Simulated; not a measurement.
# Cl2, r2SCAN: a self-consistent calculation at fixed positions

Program: an electronic-structure code (development build), plane waves with its own PAW datasets. The system is an isolated atom, molecule or cluster in a periodic box.

## Input

Lengths are in Å, energies in eV and positions fractional. Keys for the starting density, mixing and convergence are left out.

```yaml
crystal:
  lattice:
    - [10.294464, 0.0, 0.0]
    - [0.0, 10.71374, 0.0]
    - [0.0, 0.0, 9.976095]
  atoms:
    - { symbol: Cl, position: [0.551706992, 0.568923035, 0.519805888], spin: 2.0 }
    - { symbol: Cl, position: [0.448293008, 0.431076965, 0.480194112], spin: 0.0 }
kpoints:
  mp_grid: { grid: [1, 1, 1], shift: [0.0, 0.0, 0.0] }
magnetization:
  spin_polarized: true
scf:
  occupations: { method: fermi_dirac, width: 0.0967 }
hamiltonian:
  pseudopotentials: { kind: paw }
  xc: r2scan
basis:
  ecutwfc: 500
```

## Result

- Free energy: -2166.8359 eV per cell, -1083.4180 eV per atom (its zero depends on the PAW datasets)
- Energy extrapolated to zero smearing: -2166.8359 eV per cell
- Valence electrons: 14
- k-points at the start of the run: 1
- Spin: collinear, with every site's spin moment under 0.01 μB

Electrons near each atom are the smooth valence density's integral over a sphere (radii in Å: Cl 1.28). The spheres may overlap, only waves up to 11 Å⁻¹ are summed, and the values aren't ionic charges.

| Atom | Electrons |
|---|---|
| Cl 1 | 6.43 |
| Cl 2 | 6.43 |

Long-wave Fourier components of the smooth valence density, as its integral over the cell times exp(-iG·r), in electrons:

| h k l | d, Å | Re | Im |
|---|---|---|---|
| 0 1 0 | 10.714 | -12.0 | 0.00 |
| 1 0 0 | 10.294 | -12.5 | 0.00 |
| 0 0 1 | 9.976 | -13.0 | 0.00 |
| 1 1 0 | 7.423 | 9.08 | 0.00 |
| 1 -1 0 | 7.423 | 12.3 | 0.00 |
| 0 1 1 | 7.301 | 10.5 | 0.00 |
| 0 1 -1 | 7.301 | 11.8 | 0.00 |
| 1 0 1 | 7.164 | 11.1 | 0.00 |
| 1 0 -1 | 7.164 | 12.0 | 0.00 |
| 1 1 1 | 5.955 | -7.45 | 0.00 |
| 1 1 -1 | 5.955 | -9.40 | 0.00 |
| 1 -1 1 | 5.955 | -11.5 | 0.00 |
| 1 -1 -1 | 5.955 | -11.2 | 0.00 |
| 0 2 0 | 5.357 | 7.27 | 0.00 |

This state isn't known to be the ground state.
